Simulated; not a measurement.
# Pd2H8Rb4, PBE: a self-consistent calculation at fixed positions

Program: an electronic-structure code (development build), plane waves with its own PAW datasets. The cell is a slab in vacuum. It was generated, and needn't be a real material.

## Input

Lengths are in Å, energies in eV and positions fractional. Keys for the starting density, mixing and convergence are left out.

```yaml
crystal:
  lattice:
    - [5.68821, 0.0, 0.0]
    - [0.17293, 10.172242, 0.0]
    - [0.0, 0.0, 13.389238]
  atoms:
    - { symbol: Pd, position: [0.017942, 0.158948, 0.163613] }
    - { symbol: Pd, position: [0.50517, 0.664043, 0.165927] }
    - { symbol: H, position: [0.220222, 0.217156, 0.241684] }
    - { symbol: H, position: [0.716323, 0.601212, 0.110899] }
    - { symbol: H, position: [0.810496, 0.111226, 0.112062] }
    - { symbol: H, position: [0.314141, 0.740538, 0.241331] }
    - { symbol: H, position: [0.987931, 0.292873, 0.093982] }
    - { symbol: H, position: [0.521892, 0.798302, 0.103485] }
    - { symbol: H, position: [0.508992, 0.539815, 0.24703] }
    - { symbol: H, position: [0.026566, 0.033385, 0.238352] }
    - { symbol: Rb, position: [0.516619, 0.322244, 0.085854] }
    - { symbol: Rb, position: [0.498284, 0.981452, 0.268737] }
    - { symbol: Rb, position: [0.016234, 0.488552, 0.266572] }
    - { symbol: Rb, position: [0.985997, 0.835215, 0.093691] }
kpoints:
  mp_grid: { grid: [3, 2, 1], shift: [0.0, 0.5, 0.0] }
magnetization:
  spin_polarized: false
scf:
  occupations: { method: fermi_dirac }
  lower_state_search: "off"
hamiltonian:
  pseudopotentials: { kind: paw }
  xc: pbe
basis:
  ecutwfc: 420
```

## Result

- Free energy: -27144.5190 eV per cell, -1938.8942 eV per atom (its zero depends on the PAW datasets)
- Energy extrapolated to zero smearing: -27144.5190 eV per cell
- Valence electrons: 80
- k-points at the start of the run: 3
- Spin: not polarised

Electrons near each atom are the smooth valence density's integral over a sphere (radii in Å: Pd 1.40, H 0.66, Rb 1.40). The spheres may overlap, only waves up to 11 Å⁻¹ are summed, and the values aren't ionic charges.

| Atom | Electrons |
|---|---|
| Pd 1 | 17.82 |
| Pd 2 | 17.76 |
| H 3 | 0.68 |
| H 4 | 0.74 |
| H 5 | 0.80 |
| H 6 | 0.68 |
| H 7 | 0.68 |
| H 8 | 0.70 |
| H 9 | 0.67 |
| H 10 | 0.69 |
| Rb 11 | 7.46 |
| Rb 12 | 7.46 |
| Rb 13 | 7.45 |
| Rb 14 | 7.47 |

Long-wave Fourier components of the smooth valence density, as its integral over the cell times exp(-iG·r), in electrons:

| h k l | d, Å | Re | Im |
|---|---|---|---|
| 0 0 1 | 13.389 | 34.0 | -63.1 |
| 0 1 0 | 10.172 | 1.16 | 0.34 |
| 0 1 1 | 8.100 | 1.53 | -1.49 |
| 0 1 -1 | 8.100 | -0.21 | 0.31 |
| 0 0 2 | 6.695 | -27.0 | -43.4 |
| 1 0 0 | 5.687 | -0.18 | -0.66 |
| 0 1 2 | 5.592 | -0.26 | -2.60 |
| 0 1 -2 | 5.592 | -0.13 | -0.54 |
| 1 0 1 | 5.235 | -1.54 | 2.18 |
| 1 0 -1 | 5.235 | 2.14 | 1.95 |
| 0 2 0 | 5.086 | -9.34 | -16.5 |
| 1 1 0 | 5.000 | 9.34 | -20.1 |
| 1 -1 0 | 4.929 | 13.2 | 18.0 |
| 0 2 1 | 4.755 | -32.0 | -2.13 |

This state isn't known to be the ground state.
